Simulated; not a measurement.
# Mn2F2, r2SCAN +U: a self-consistent calculation at fixed positions

Program: an electronic-structure code (development build), plane waves with its own PAW datasets. The cell is a known structure type with other elements put in, at an estimated volume. It was generated, and needn't be a real material.

## Input

Lengths are in Å, energies in eV and positions fractional. Keys for the starting density, mixing and convergence are left out.

```yaml
crystal:
  lattice:
    - [2.149561, 2.149561, 4.299122]
    - [4.299122, 2.149561, 2.149561]
    - [2.149561, 4.299122, 2.149561]
  atoms:
    - { symbol: Mn, position: [0.0, 0.0, 0.0] }
    - { symbol: Mn, position: [0.5, 0.5, 0.5] }
    - { symbol: F, position: [0.125, 0.125, 0.125] }
    - { symbol: F, position: [0.625, 0.625, 0.625] }
kpoints:
  mp_grid: { grid: [7, 7, 7], shift: [0.0, 0.0, 0.0] }
magnetization:
  spin_polarized: true
scf:
  occupations: { method: fermi_dirac }
hamiltonian:
  pseudopotentials: { kind: paw }
  xc: r2scan
  hubbard:
    projectors: all-electron-ortho-atomic
    sites: [{ species: Mn, l: d, u_eff: 6.46 }]
    double_counting: amf
basis:
  ecutwfc: 500
```

## Result

- Free energy: -9431.9240 eV per cell, -2357.9810 eV per atom (its zero depends on the PAW datasets)
- Energy extrapolated to zero smearing: -9431.9130 eV per cell
- Valence electrons: 44
- k-points at the start of the run: 172 (the crystal's symmetry wasn't imposed)
- Spin: collinear, with every site's spin moment under 0.01 μB

Electrons near each atom are the smooth valence density's integral over a sphere (radii in Å: Mn 1.40, F 0.96). The spheres may overlap, only waves up to 11 Å⁻¹ are summed, and the values aren't ionic charges.

| Atom | Electrons |
|---|---|
| Mn 1 | 15.66 |
| Mn 2 | 15.66 |
| F 3 | 7.01 |
| F 4 | 7.01 |

Long-wave Fourier components of the smooth valence density, as its integral over the cell times exp(-iG·r), in electrons:

| h k l | d, Å | Re | Im |
|---|---|---|---|
| 2 2 2 | 2.482 | 18.6 | 9.72 |
| 0 1 1 | 2.482 | 18.6 | -9.68 |
| 1 1 0 | 2.482 | 18.6 | -9.68 |
| 1 0 1 | 2.482 | 18.6 | -9.72 |
| 1 2 1 | 2.150 | 7.85 | 0.04 |
| 1 1 2 | 2.150 | 7.98 | 0.00 |
| 2 1 1 | 2.150 | 7.98 | 0.00 |
| 3 3 2 | 1.520 | 16.3 | -0.02 |
| 0 1 -1 | 1.520 | 16.3 | -0.02 |
| 1 -1 0 | 1.520 | 16.3 | 0.02 |
| 2 3 3 | 1.520 | 16.3 | -0.02 |
| 1 0 -1 | 1.520 | 16.7 | 0.00 |
| 3 2 3 | 1.520 | 16.6 | 0.00 |
| 0 2 0 | 1.296 | 8.21 | -4.08 |

This state isn't known to be the ground state.
